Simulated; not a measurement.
# Ga2K2Zn2, r2SCAN: a self-consistent calculation at fixed positions

Program: an electronic-structure code (development build), plane waves with its own PAW datasets. The cell is a known structure type with other elements put in, then strained and with its atoms displaced. It was generated, and needn't be a real material.

## Input

Lengths are in Å, energies in eV and positions fractional. Keys for the starting density, mixing and convergence are left out.

```yaml
crystal:
  lattice:
    - [2.243985, 3.901565, -0.011925]
    - [-2.250671, 3.905425, -0.003709]
    - [-0.017211, -0.018908, 9.398416]
  atoms:
    - { symbol: Ga, position: [0.258676, 0.378298, 0.232783] }
    - { symbol: Ga, position: [0.614061, 0.758458, 0.719212] }
    - { symbol: K, position: [0.994238, 0.021304, 0.978637] }
    - { symbol: K, position: [0.057162, 0.001471, 0.487331] }
    - { symbol: Zn, position: [0.28844, 0.3606, 0.736633] }
    - { symbol: Zn, position: [0.708332, 0.683238, 0.244959] }
kpoints:
  mp_grid: { grid: [5, 5, 2], shift: [0.5, 0.5, 0.0] }
magnetization:
  spin_polarized: false
scf:
  occupations: { method: gaussian, width: 0.0183 }
  lower_state_search: "off"
hamiltonian:
  pseudopotentials: { kind: paw }
  xc: r2scan
basis:
  ecutwfc: 500
```

## Result

- Free energy: -17315.5296 eV per cell, -2885.9216 eV per atom (its zero depends on the PAW datasets)
- Energy extrapolated to zero smearing: -17315.5291 eV per cell
- Valence electrons: 68
- k-points at the start of the run: 26
- Spin: not polarised

Electrons near each atom are the smooth valence density's integral over a sphere (radii in Å: Ga 1.40, K 1.40, Zn 1.40). The spheres may overlap, only waves up to 11 Å⁻¹ are summed, and the values aren't ionic charges.

| Atom | Electrons |
|---|---|
| Ga 1 | 12.02 |
| Ga 2 | 11.93 |
| K 3 | 7.84 |
| K 4 | 7.86 |
| Zn 5 | 11.20 |
| Zn 6 | 11.29 |

Long-wave Fourier components of the smooth valence density, as its integral over the cell times exp(-iG·r), in electrons:

| h k l | d, Å | Re | Im |
|---|---|---|---|
| 0 0 1 | 9.398 | -1.71 | 0.26 |
| 0 0 2 | 4.699 | -28.1 | -6.03 |
| 1 1 0 | 3.904 | -15.1 | -0.71 |
| 0 1 0 | 3.898 | -4.64 | 3.63 |
| 1 0 0 | 3.892 | -1.14 | -5.47 |
| 1 1 -1 | 3.610 | 0.01 | 1.16 |
| 1 0 -1 | 3.603 | 0.41 | 7.23 |
| 0 1 1 | 3.602 | -1.54 | 3.34 |
| 1 1 1 | 3.600 | 2.37 | 4.63 |
| 0 1 -1 | 3.599 | 0.39 | -8.33 |
| 1 0 1 | 3.590 | 3.24 | -5.37 |
| 0 0 3 | 3.133 | 3.22 | 2.01 |
| 1 1 -2 | 3.009 | 32.4 | -11.3 |
| 1 0 -2 | 3.005 | 20.8 | -3.56 |

This state isn't known to be the ground state.
